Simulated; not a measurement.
# PtCoF6, r2SCAN +U: a self-consistent calculation at fixed positions

Program: an electronic-structure code (development build), plane waves with its own PAW datasets. The cell is strained, with displaced atoms. It was generated, and needn't be a real material.

## Input

Lengths are in Å, energies in eV and positions fractional. Keys for the starting density, mixing and convergence are left out.

```yaml
crystal:
  lattice:
    - [4.962742, -0.002145, -0.041957]
    - [-2.483229, 4.31234, 0.011514]
    - [-0.03739, -2.884237, 4.575395]
  atoms:
    - { symbol: Pt, position: [0.00591, 0.04239, 0.012946] }
    - { symbol: Co, position: [0.459418, 0.938655, 0.53416] }
    - { symbol: F, position: [0.267111, 0.917662, 0.734979] }
    - { symbol: F, position: [0.894273, 0.132727, 0.754889] }
    - { symbol: F, position: [0.694088, 0.523931, 0.78279] }
    - { symbol: F, position: [0.750797, 0.119899, 0.270681] }
    - { symbol: F, position: [0.184651, 0.876036, 0.268827] }
    - { symbol: F, position: [0.320608, 0.44096, 0.218721] }
kpoints:
  mp_grid: { grid: [5, 5, 4], shift: [0.0, 0.5, 0.0] }
magnetization:
  spin_polarized: true
scf:
  occupations: { method: fermi_dirac }
hamiltonian:
  pseudopotentials: { kind: paw }
  xc: r2scan
  hubbard:
    projectors: all-electron-ortho-atomic
    sites: [{ species: Co, l: d, u: 6.95, j: 0.7 }]
basis:
  ecutwfc: 500
```

## Result

- Free energy: -22514.8065 eV per cell, -2814.3508 eV per atom (its zero depends on the PAW datasets)
- Energy extrapolated to zero smearing: -22514.8055 eV per cell
- Valence electrons: 77
- k-points at the start of the run: 51
- Spin: collinear
- Total spin moment of the cell: about 3.0 μB

Electrons near each atom are the smooth valence density's integral over a sphere (radii in Å: Pt 1.40, Co 1.39, F 0.96). The spheres may overlap, only waves up to 11 Å⁻¹ are summed, and the values aren't ionic charges. The spin moments are the program's own, from other spheres that don't overlap.

| Atom | Electrons | Spin moment, μB |
|---|---|---|
| Pt 1 | 18.76 | 0.05 |
| Co 2 | 18.97 | 2.11 |
| F 3 | 7.17 | 0.03 |
| F 4 | 6.85 | 0.03 |
| F 5 | 6.81 | 0.01 |
| F 6 | 6.73 | 0.03 |
| F 7 | 6.78 | 0.02 |
| F 8 | 7.25 | 0.02 |

Eigenvalues of the Hubbard occupation matrices (spin up; spin down):

- Co 2 3d: 0.94 0.99 0.99 0.99 1.00; 0.06 0.07 0.15 0.98 0.99

Long-wave Fourier components of the smooth valence density, as the integral over the cell of the density times exp(-iG·r), in electrons:

| h k l | d, Å | Re | Im |
|---|---|---|---|
| 0 0 1 | 4.569 | 0.30 | 2.01 |
| 1 -1 0 | 4.120 | -3.21 | 3.36 |
| 0 1 -1 | 4.118 | -1.06 | -11.1 |
| 1 0 0 | 4.082 | 1.50 | -5.52 |
| 1 0 -1 | 3.670 | 31.3 | 5.21 |
| 0 1 0 | 3.642 | 30.4 | -0.69 |
| 1 -1 1 | 3.624 | 33.9 | -0.51 |
| 1 -1 -1 | 2.697 | 17.1 | 2.90 |
| 0 1 -2 | 2.688 | 12.0 | 8.76 |
| 1 0 1 | 2.658 | 13.2 | 1.80 |
| 1 -2 1 | 2.488 | 7.59 | -0.06 |
| 1 1 -1 | 2.486 | -1.20 | 7.22 |
| 2 -1 0 | 2.481 | 9.65 | 5.96 |
| 1 0 -2 | 2.329 | 2.66 | -5.48 |

This state isn't known to be the ground state.
